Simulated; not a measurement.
# AsIr, r2SCAN with spin-orbit coupling: a self-consistent calculation at fixed positions

Program: an electronic-structure code (development build), plane waves with its own PAW datasets. The cell is a known structure type with other elements put in, at an estimated volume. It was generated, and needn't be a real material.

## Input

Lengths are in Å, energies in eV and positions fractional. Keys for the starting density, mixing and convergence are left out.

```yaml
crystal:
  lattice:
    - [3.167211, 0.0, 0.0]
    - [0.0, 3.167211, 0.0]
    - [0.0, 0.0, 3.167211]
  atoms:
    - { symbol: As, position: [0.0, 0.0, 0.0] }
    - { symbol: Ir, position: [0.5, 0.5, 0.5] }
kpoints:
  mp_grid: { grid: [6, 6, 6], shift: [0.0, 0.0, 0.0] }
magnetization:
  noncollinear: true
  spin_orbit: true
scf:
  occupations: { method: fermi_dirac }
hamiltonian:
  pseudopotentials: { kind: paw_fr }
  xc: r2scan
basis:
  ecutwfc: 500
```

## Result

- Free energy: -16784.7279 eV per cell, -8392.3639 eV per atom (its zero depends on the PAW datasets)
- Energy extrapolated to zero smearing: -16784.6969 eV per cell
- Valence electrons: 32
- k-points at the start of the run: 20
- Spin: spinor wavefunctions, with every site's spin moment under 0.01 μB

Electrons near each atom are the smooth valence density's integral over a sphere (radii in Å: As 1.40, Ir 1.40). The spheres may overlap, only waves up to 11 Å⁻¹ are summed, and the values aren't ionic charges.

| Atom | Electrons |
|---|---|
| As 1 | 14.17 |
| Ir 2 | 15.89 |

Long-wave Fourier components of the smooth valence density, as its integral over the cell times exp(-iG·r), in electrons:

| h k l | d, Å | Re | Im |
|---|---|---|---|
| 0 0 1 | 3.167 | -0.13 | 0.00 |
| 0 1 0 | 3.167 | -0.13 | 0.00 |
| 1 0 0 | 3.167 | -0.13 | 0.00 |
| 0 1 1 | 2.240 | 14.9 | 0.00 |
| 0 1 -1 | 2.240 | 14.9 | 0.00 |
| 1 0 1 | 2.240 | 14.9 | 0.00 |
| 1 0 -1 | 2.240 | 14.9 | 0.00 |
| 1 1 0 | 2.240 | 14.9 | 0.00 |
| 1 -1 0 | 2.240 | 14.9 | 0.00 |
| 1 1 1 | 1.829 | 1.74 | 0.00 |
| 1 1 -1 | 1.829 | 1.74 | 0.00 |
| 1 -1 1 | 1.829 | 1.74 | 0.00 |
| 1 -1 -1 | 1.829 | 1.74 | 0.00 |
| 0 0 2 | 1.584 | 8.83 | 0.00 |

A later search on this cell and these settings reached a state 1.6 meV per atom lower, so the state above isn't the ground state.
